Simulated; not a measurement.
# Pt2Br6Cs2, r2SCAN with spin-orbit coupling: a self-consistent calculation at fixed positions

Program: an electronic-structure code (development build), plane waves with its own PAW datasets. The cell is a known structure type with other elements put in, then strained and with its atoms displaced. It was generated, and needn't be a real material.

## Input

Lengths are in Å, energies in eV and positions fractional. Keys for the starting density, mixing and convergence are left out.

```yaml
crystal:
  lattice:
    - [-0.014975, 7.795782, -0.014126]
    - [7.814169, -0.014975, -0.008169]
    - [3.90555, 3.900697, -5.695922]
  atoms:
    - { symbol: Pt, position: [0.052888, 0.979189, 0.933873] }
    - { symbol: Pt, position: [0.52193, 0.493938, 0.029812] }
    - { symbol: Br, position: [0.216245, 0.203812, 0.986261] }
    - { symbol: Br, position: [0.213433, 0.790741, 0.988235] }
    - { symbol: Br, position: [0.794736, 0.793494, 0.967644] }
    - { symbol: Br, position: [0.826865, 0.217062, 0.961081] }
    - { symbol: Br, position: [0.677309, 0.668181, 0.630391] }
    - { symbol: Br, position: [0.312582, 0.261015, 0.402311] }
    - { symbol: Cs, position: [0.752557, 0.266172, 0.504933] }
    - { symbol: Cs, position: [0.27436, 0.753295, 0.497814] }
kpoints:
  mp_grid: { grid: [3, 3, 3], shift: [0.5, 0.5, 0.0] }
magnetization:
  noncollinear: true
  spin_orbit: true
scf:
  occupations: { method: cold, width: 0.0364 }
hamiltonian:
  pseudopotentials: { kind: paw_fr }
  xc: r2scan
basis:
  ecutwfc: 500
```

## Result

- Free energy: -53111.3774 eV per cell, -5311.1377 eV per atom (its zero depends on the PAW datasets)
- Energy extrapolated to zero smearing: -53111.3779 eV per cell
- Valence electrons: 96
- k-points at the start of the run: 14
- Spin: spinor wavefunctions, with every site's spin moment under 0.01 μB

Electrons near each atom are the smooth valence density's integral over a sphere (radii in Å: Pt 1.40, Br 1.40, Cs 1.40). The spheres may overlap, only waves up to 11 Å⁻¹ are summed, and the values aren't ionic charges.

| Atom | Electrons |
|---|---|
| Pt 1 | 17.62 |
| Pt 2 | 17.13 |
| Br 3 | 6.12 |
| Br 4 | 7.02 |
| Br 5 | 6.25 |
| Br 6 | 6.11 |
| Br 7 | 6.24 |
| Br 8 | 6.45 |
| Cs 9 | 6.67 |
| Cs 10 | 6.67 |

Long-wave Fourier components of the smooth valence density, as its integral over the cell times exp(-iG·r), in electrons:

| h k l | d, Å | Re | Im |
|---|---|---|---|
| 0 1 1 | 6.446 | 0.06 | 10.7 |
| 1 0 1 | 6.440 | 3.27 | 6.91 |
| 0 1 0 | 6.434 | 1.91 | 0.62 |
| 1 0 0 | 6.419 | 0.37 | -3.59 |
| 0 0 1 | 5.685 | 30.1 | 7.65 |
| 1 -1 0 | 5.529 | 28.7 | -10.7 |
| 1 1 1 | 5.508 | 29.4 | 1.37 |
| 1 -1 1 | 3.966 | 28.8 | -3.19 |
| 1 1 2 | 3.964 | 25.9 | -0.71 |
| 1 -1 -1 | 3.962 | 27.0 | -9.46 |
| 1 1 0 | 3.948 | 29.9 | -7.93 |
| 0 2 1 | 3.907 | 25.6 | 6.31 |
| 2 0 1 | 3.898 | 27.2 | -10.9 |
| 1 0 2 | 3.413 | 7.87 | 11.1 |

A later search on this cell and these settings reached a state 6.4 meV per atom lower, so the state above isn't the ground state.
